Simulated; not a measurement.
# Br3PbCs, r2SCAN: a self-consistent calculation at fixed positions

Program: an electronic-structure code (development build), plane waves with its own PAW datasets. The cell is disordered. It was generated, and needn't be a real material.

## Input

Lengths are in Å, energies in eV and positions fractional. Keys for the starting density, mixing and convergence are left out.

```yaml
crystal:
  lattice:
    - [4.856801, -0.380967, -0.48715]
    - [-0.149481, 6.518915, -0.514112]
    - [-1.200491, 1.095, 7.328525]
  atoms:
    - { symbol: Br, position: [0.53382, 0.675156, 0.812738] }
    - { symbol: Br, position: [0.257833, 0.101147, 0.700536] }
    - { symbol: Br, position: [0.449135, 0.597347, 0.432835] }
    - { symbol: Pb, position: [0.150891, 0.790445, 0.044819] }
    - { symbol: Cs, position: [0.785538, 0.239918, 0.19244] }
kpoints:
  mp_grid: { grid: [4, 3, 3], shift: [0.5, 0.5, 0.0] }
magnetization:
  spin_polarized: false
scf:
  occupations: { method: gaussian, width: 0.1144 }
  lower_state_search: "off"
hamiltonian:
  pseudopotentials: { kind: paw }
  xc: r2scan
basis:
  ecutwfc: 500
```

## Result

- Free energy: -25989.4869 eV per cell, -5197.8974 eV per atom (its zero depends on the PAW datasets)
- Energy extrapolated to zero smearing: -25989.4869 eV per cell
- Valence electrons: 44
- k-points at the start of the run: 18
- Spin: not polarised

Electrons near each atom are the smooth valence density's integral over a sphere (radii in Å: Br 1.40, Pb 1.40, Cs 1.40). The spheres may overlap, only waves up to 11 Å⁻¹ are summed, and the values aren't ionic charges.

| Atom | Electrons |
|---|---|
| Br 1 | 5.99 |
| Br 2 | 6.02 |
| Br 3 | 6.02 |
| Pb 4 | 11.75 |
| Cs 5 | 6.66 |

Long-wave Fourier components of the smooth valence density, as its integral over the cell times exp(-iG·r), in electrons:

| h k l | d, Å | Re | Im |
|---|---|---|---|
| 0 0 1 | 7.225 | 8.87 | -0.87 |
| 0 1 0 | 6.505 | 0.66 | 9.69 |
| 0 1 1 | 4.958 | 2.04 | 10.5 |
| 0 1 -1 | 4.719 | 6.39 | 5.09 |
| 1 0 0 | 4.704 | -2.61 | -8.56 |
| 1 0 -1 | 4.522 | 2.82 | 2.56 |
| 1 -1 0 | 3.958 | -2.71 | -2.74 |
| 1 -1 -1 | 3.909 | -10.1 | -16.5 |
| 1 1 0 | 3.681 | 14.7 | -5.43 |
| 0 0 2 | 3.612 | 1.09 | -3.84 |
| 1 1 -1 | 3.544 | 1.08 | 12.0 |
| 1 0 1 | 3.541 | 10.8 | -6.96 |
| 1 0 -2 | 3.316 | 6.60 | 1.33 |
| 0 2 0 | 3.252 | -10.3 | -5.35 |

This state isn't known to be the ground state.
